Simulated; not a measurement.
# CRh2B2Tb, r2SCAN: a self-consistent calculation at fixed positions

Program: an electronic-structure code (development build), plane waves with its own PAW datasets. The cell is a known structure type with other elements put in, at an estimated volume. It was generated, and needn't be a real material.

## Input

Lengths are in Å, energies in eV and positions fractional. Keys for the starting density, mixing and convergence are left out.

```yaml
crystal:
  lattice:
    - [0.0, 3.810613, 0.0]
    - [3.810613, 0.0, 0.0]
    - [1.905306, 1.905306, -5.04512]
  atoms:
    - { symbol: C, position: [0.0, 0.0, 0.0] }
    - { symbol: Rh, position: [0.75, 0.25, 0.5] }
    - { symbol: Rh, position: [0.25, 0.75, 0.5] }
    - { symbol: B, position: [0.14772, 0.14772, 0.70456] }
    - { symbol: B, position: [0.85228, 0.85228, 0.29544] }
    - { symbol: Tb, position: [0.5, 0.5, 0.0] }
kpoints:
  mp_grid: { grid: [5, 5, 4], shift: [0.0, 0.0, 0.5] }
magnetization:
  spin_polarized: false
scf:
  occupations: { method: fermi_dirac }
  lower_state_search: "off"
hamiltonian:
  pseudopotentials: { kind: paw }
  xc: r2scan
basis:
  ecutwfc: 500
```

## Result

- Free energy: -23350.0765 eV per cell, -3891.6794 eV per atom (its zero depends on the PAW datasets)
- Energy extrapolated to zero smearing: -23350.0292 eV per cell
- Valence electrons: 63
- k-points at the start of the run: 30
- Spin: not polarised

Electrons near each atom are the smooth valence density's integral over a sphere (radii in Å: C 1.06, Rh 1.40, B 1.15, Tb 1.40). The spheres may overlap, only waves up to 11 Å⁻¹ are summed, and the values aren't ionic charges.

| Atom | Electrons |
|---|---|
| C 1 | 4.19 |
| Rh 2 | 16.76 |
| Rh 3 | 16.76 |
| B 4 | 3.50 |
| B 5 | 3.50 |
| Tb 6 | 16.78 |

Long-wave Fourier components of the smooth valence density, as its integral over the cell times exp(-iG·r), in electrons:

| h k l | d, Å | Re | Im |
|---|---|---|---|
| 0 0 1 | 5.045 | -11.1 | 0.00 |
| 0 1 0 | 3.565 | -8.14 | 0.00 |
| 0 1 1 | 3.565 | -8.14 | 0.00 |
| 1 0 0 | 3.565 | -8.14 | 0.00 |
| 1 0 1 | 3.565 | -8.14 | 0.00 |
| 1 1 1 | 2.695 | -4.41 | 0.00 |
| 1 -1 0 | 2.695 | -4.41 | 0.00 |
| 0 0 2 | 2.523 | 28.4 | 0.00 |
| 0 1 2 | 2.522 | -9.88 | 0.00 |
| 0 1 -1 | 2.522 | -9.88 | 0.00 |
| 1 0 2 | 2.522 | -9.88 | 0.00 |
| 1 0 -1 | 2.522 | -9.88 | 0.00 |
| 1 1 0 | 2.377 | 27.6 | 0.00 |
| 1 1 2 | 2.377 | 27.6 | 0.00 |

A later search on this cell and these settings reached a state 77 meV per atom lower, so the state above isn't the ground state.
